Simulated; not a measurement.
# Pb4Fe3P8Cl, PBE +U: a self-consistent calculation at fixed positions

Program: an electronic-structure code (development build), plane waves with its own PAW datasets. The cell is a known structure type with other elements put in, then strained and with its atoms displaced. It was generated, and needn't be a real material.

## Input

Lengths are in Å, energies in eV and positions fractional. Keys for the starting density, mixing and convergence are left out.

```yaml
crystal:
  lattice:
    - [4.405105, -0.018315, -0.039589]
    - [-0.018315, 4.388379, -0.011279]
    - [-0.154621, -0.044051, 16.969399]
  atoms:
    - { symbol: Pb, position: [0.965536, 0.003849, 0.008922] }
    - { symbol: Pb, position: [0.992254, 0.019922, 0.232408] }
    - { symbol: Pb, position: [0.991911, 0.027218, 0.500355] }
    - { symbol: Pb, position: [0.967358, 0.020145, 0.746453] }
    - { symbol: Fe, position: [0.51999, 0.474167, 0.360288], spin: 4.0 }
    - { symbol: Fe, position: [0.496574, 0.49915, 0.626557], spin: 4.0 }
    - { symbol: Fe, position: [0.476918, 0.531044, 0.867901], spin: 4.0 }
    - { symbol: P, position: [0.469639, 0.997817, 0.338927] }
    - { symbol: P, position: [0.941105, 0.480824, 0.339594] }
    - { symbol: P, position: [0.465758, 0.507451, 0.469418] }
    - { symbol: P, position: [0.492873, 0.020069, 0.605396] }
    - { symbol: P, position: [0.985997, 0.457704, 0.60694] }
    - { symbol: P, position: [0.506088, 0.484705, 0.750303] }
    - { symbol: P, position: [0.471772, 0.045165, 0.912706] }
    - { symbol: P, position: [0.977669, 0.480683, 0.904845] }
    - { symbol: Cl, position: [0.486315, 0.521449, 0.117359] }
kpoints:
  mp_grid: { grid: [4, 4, 1], shift: [0.0, 0.5, 0.5] }
magnetization:
  spin_polarized: true
scf:
  occupations: { method: gaussian, width: 0.192 }
hamiltonian:
  pseudopotentials: { kind: paw }
  xc: pbe
  hubbard:
    sites: [{ species: Fe, l: d, u_eff: 4.79 }]
    projectors: all-electron-ortho-atomic
basis:
  ecutwfc: 420
```

## Result

- Free energy: -68176.2141 eV per cell, -4261.0134 eV per atom (its zero depends on the PAW datasets)
- Energy extrapolated to zero smearing: -68176.1312 eV per cell
- Valence electrons: 151
- k-points at the start of the run: 8
- Spin: collinear
- Total spin moment of the cell: about 6.6 μB

Electrons near each atom are the smooth valence density's integral over a sphere (radii in Å: Pb 1.40, Fe 1.40, P 1.39, Cl 1.28). The spheres may overlap, only waves up to 11 Å⁻¹ are summed, and the values aren't ionic charges. The spin moments are the program's own, from other spheres that don't overlap.

| Atom | Electrons | Spin moment, μB |
|---|---|---|
| Pb 1 | 11.96 | 0.02 |
| Pb 2 | 11.92 | 0.05 |
| Pb 3 | 12.04 | 0.02 |
| Pb 4 | 11.87 | 0.03 |
| Fe 5 | 17.04 | 1.57 |
| Fe 6 | 16.50 | 2.34 |
| Fe 7 | 16.26 | 2.36 |
| P 8 | 4.61 | -0.02 |
| P 9 | 5.02 | 0.01 |
| P 10 | 4.98 | -0.05 |
| P 11 | 4.68 | -0.08 |
| P 12 | 4.68 | -0.07 |
| P 13 | 4.97 | -0.08 |
| P 14 | 4.53 | -0.08 |
| P 15 | 4.52 | -0.09 |
| Cl 16 | 6.12 | 0.01 |

Long-wave Fourier components of the smooth valence density, as its integral over the cell times exp(-iG·r), in electrons:

| h k l | d, Å | Re | Im |
|---|---|---|---|
| 0 0 1 | 16.967 | -13.6 | 12.4 |
| 0 0 2 | 8.484 | -2.01 | 12.6 |
| 0 0 3 | 5.656 | 11.2 | 11.9 |
| 1 0 0 | 4.404 | -11.9 | 4.28 |
| 0 1 0 | 4.388 | -11.5 | -6.35 |
| 1 0 -1 | 4.282 | 7.27 | 7.72 |
| 0 1 -1 | 4.254 | 10.6 | 13.7 |
| 1 0 1 | 4.245 | 10.0 | -9.20 |
| 0 1 1 | 4.243 | 7.37 | -3.77 |
| 0 0 4 | 4.242 | -13.5 | -5.75 |
| 1 0 -2 | 3.938 | 3.73 | 11.3 |
| 0 1 -2 | 3.906 | 4.04 | 12.9 |
| 0 1 2 | 3.889 | 3.97 | -11.8 |
| 1 0 2 | 3.880 | 3.61 | -13.1 |

A later search on this cell and these settings reached a state 1.6 meV per atom lower, so the state above isn't the ground state.
